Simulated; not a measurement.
# F9P3KNi, PBEsol: a self-consistent calculation at fixed positions

Program: an electronic-structure code (development build), plane waves with its own PAW datasets. The cell is a known structure type with other elements put in, then strained and with its atoms displaced. It was generated, and needn't be a real material.

## Input

Lengths are in Å, energies in eV and positions fractional. Keys for the starting density, mixing and convergence are left out.

```yaml
crystal:
  lattice:
    - [5.425219, 3.138388, 2.503998]
    - [-5.421352, 3.137724, 2.496435]
    - [0.001359, -6.276337, 2.500498]
  atoms:
    - { symbol: F, position: [0.641757, 0.903334, 0.944076] }
    - { symbol: F, position: [0.950149, 0.648072, 0.909937] }
    - { symbol: F, position: [0.908559, 0.945869, 0.639319] }
    - { symbol: P, position: [0.475554, 0.040267, 0.898573] }
    - { symbol: P, position: [0.903291, 0.479426, 0.036558] }
    - { symbol: P, position: [0.035305, 0.901042, 0.479264] }
    - { symbol: F, position: [0.280321, 0.870298, 0.630501] }
    - { symbol: F, position: [0.622894, 0.275285, 0.873952] }
    - { symbol: F, position: [0.865187, 0.623578, 0.275533] }
    - { symbol: K, position: [0.49822, 0.495674, 0.496545] }
    - { symbol: F, position: [0.361609, 0.097914, 0.067203] }
    - { symbol: F, position: [0.079334, 0.370704, 0.099972] }
    - { symbol: F, position: [0.095672, 0.069162, 0.363143] }
    - { symbol: Ni, position: [0.995266, 0.995227, 0.994508] }
kpoints:
  mp_grid: { grid: [3, 3, 3], shift: [0.0, 0.0, 0.5] }
magnetization:
  spin_polarized: false
scf:
  occupations: { method: fermi_dirac, width: 0.0247 }
  lower_state_search: "off"
hamiltonian:
  pseudopotentials: { kind: paw }
  xc: pbesol
basis:
  ecutwfc: 420
```

## Result

- Free energy: -16728.0557 eV per cell, -1194.8611 eV per atom (its zero depends on the PAW datasets)
- Energy extrapolated to zero smearing: -16728.0474 eV per cell
- Valence electrons: 105
- k-points at the start of the run: 14
- Spin: not polarised

Electrons near each atom are the smooth valence density's integral over a sphere (radii in Å: F 0.96, P 1.39, K 1.40, Ni 1.38). The spheres may overlap, only waves up to 11 Å⁻¹ are summed, and the values aren't ionic charges.

| Atom | Electrons |
|---|---|
| F 1 | 6.77 |
| F 2 | 6.79 |
| F 3 | 6.82 |
| P 4 | 7.99 |
| P 5 | 7.60 |
| P 6 | 7.87 |
| F 7 | 6.88 |
| F 8 | 6.88 |
| F 9 | 6.86 |
| K 10 | 7.79 |
| F 11 | 6.82 |
| F 12 | 6.81 |
| F 13 | 6.81 |
| Ni 14 | 17.39 |

Long-wave Fourier components of the smooth valence density, as its integral over the cell times exp(-iG·r), in electrons:

| h k l | d, Å | Re | Im |
|---|---|---|---|
| 0 0 1 | 5.867 | 25.8 | 3.50 |
| 1 0 0 | 5.866 | 25.2 | 2.97 |
| 0 1 0 | 5.859 | 25.4 | 3.76 |
| 1 0 -1 | 5.433 | 17.6 | 19.4 |
| 0 1 -1 | 5.432 | 18.2 | -20.3 |
| 1 -1 0 | 5.423 | 18.7 | -20.1 |
| 1 1 -1 | 3.987 | -7.61 | -6.36 |
| 1 -1 1 | 3.984 | -7.05 | -7.55 |
| 1 -1 -1 | 3.980 | -7.29 | 6.77 |
| 1 0 1 | 3.485 | 6.19 | -0.91 |
| 1 1 0 | 3.484 | 5.79 | 0.36 |
| 0 1 1 | 3.482 | 5.73 | 0.88 |
| 0 1 -2 | 3.215 | 14.8 | 0.40 |
| 1 0 -2 | 3.214 | 18.9 | -0.10 |

This state isn't known to be the ground state.
